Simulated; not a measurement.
# InDy, HSE06: a self-consistent calculation at fixed positions

Program: an electronic-structure code (development build), plane waves with its own PAW datasets. The cell matches entry 2310273 of the Crystallography Open Database, at 1.047 times its volume per atom.

## Input

Lengths are in Å, energies in eV and positions fractional. Keys for the starting density, mixing and convergence are left out.

```yaml
crystal:
  lattice:
    - [3.845271, 0.0, 0.0]
    - [0.0, 3.845271, 0.0]
    - [0.0, 0.0, 3.845271]
  atoms:
    - { symbol: In, position: [0.5, 0.5, 0.5] }
    - { symbol: Dy, position: [0.0, 0.0, 0.0] }
kpoints:
  mp_grid: { grid: [3, 3, 3], shift: [0, 0, 0] }
magnetization:
  spin_polarized: false
scf:
  occupations: { method: fermi_dirac }
hamiltonian:
  pseudopotentials: { kind: paw }
  xc: hse06
basis:
  ecutwfc: 420
```

## Result

The hybrid ran on the mesh above. Its free energy and density were then corrected to a 5×5×5 mesh, by adding the change that a PBE run showed between the two meshes.

- Free energy: -16203.2597 eV per cell, -8101.6298 eV per atom (its zero depends on the PAW datasets)
- Valence electrons: 33
- Spin: not polarised

Electrons near each atom are the smooth valence density's integral over a sphere (radii in Å: In 1.40, Dy 1.40). The spheres may overlap, only waves up to 11 Å⁻¹ are summed, and the values aren't ionic charges.

| Atom | Electrons |
|---|---|
| In 1 | 11.45 |
| Dy 2 | 17.87 |

Long-wave Fourier components of the smooth valence density, as its integral over the cell times exp(-iG·r), in electrons:

| h k l | d, Å | Re | Im |
|---|---|---|---|
| 0 0 1 | 3.845 | 5.57 | 0.00 |
| 0 1 0 | 3.845 | 5.55 | 0.00 |
| 1 0 0 | 3.845 | 5.55 | 0.00 |
| 0 1 1 | 2.719 | 18.7 | 0.00 |
| 0 1 -1 | 2.719 | 18.7 | 0.00 |
| 1 0 1 | 2.719 | 18.7 | 0.00 |
| 1 0 -1 | 2.719 | 18.7 | 0.00 |
| 1 1 0 | 2.719 | 18.6 | 0.00 |
| 1 -1 0 | 2.719 | 18.6 | 0.00 |
| 1 1 1 | 2.220 | 4.53 | 0.00 |
| 1 1 -1 | 2.220 | 4.53 | 0.00 |
| 1 -1 1 | 2.220 | 4.53 | 0.00 |
| 1 -1 -1 | 2.220 | 4.53 | 0.00 |
| 0 0 2 | 1.923 | 12.8 | 0.00 |

A later search on this cell and these settings reached a lower state, so the state above isn't the ground state.
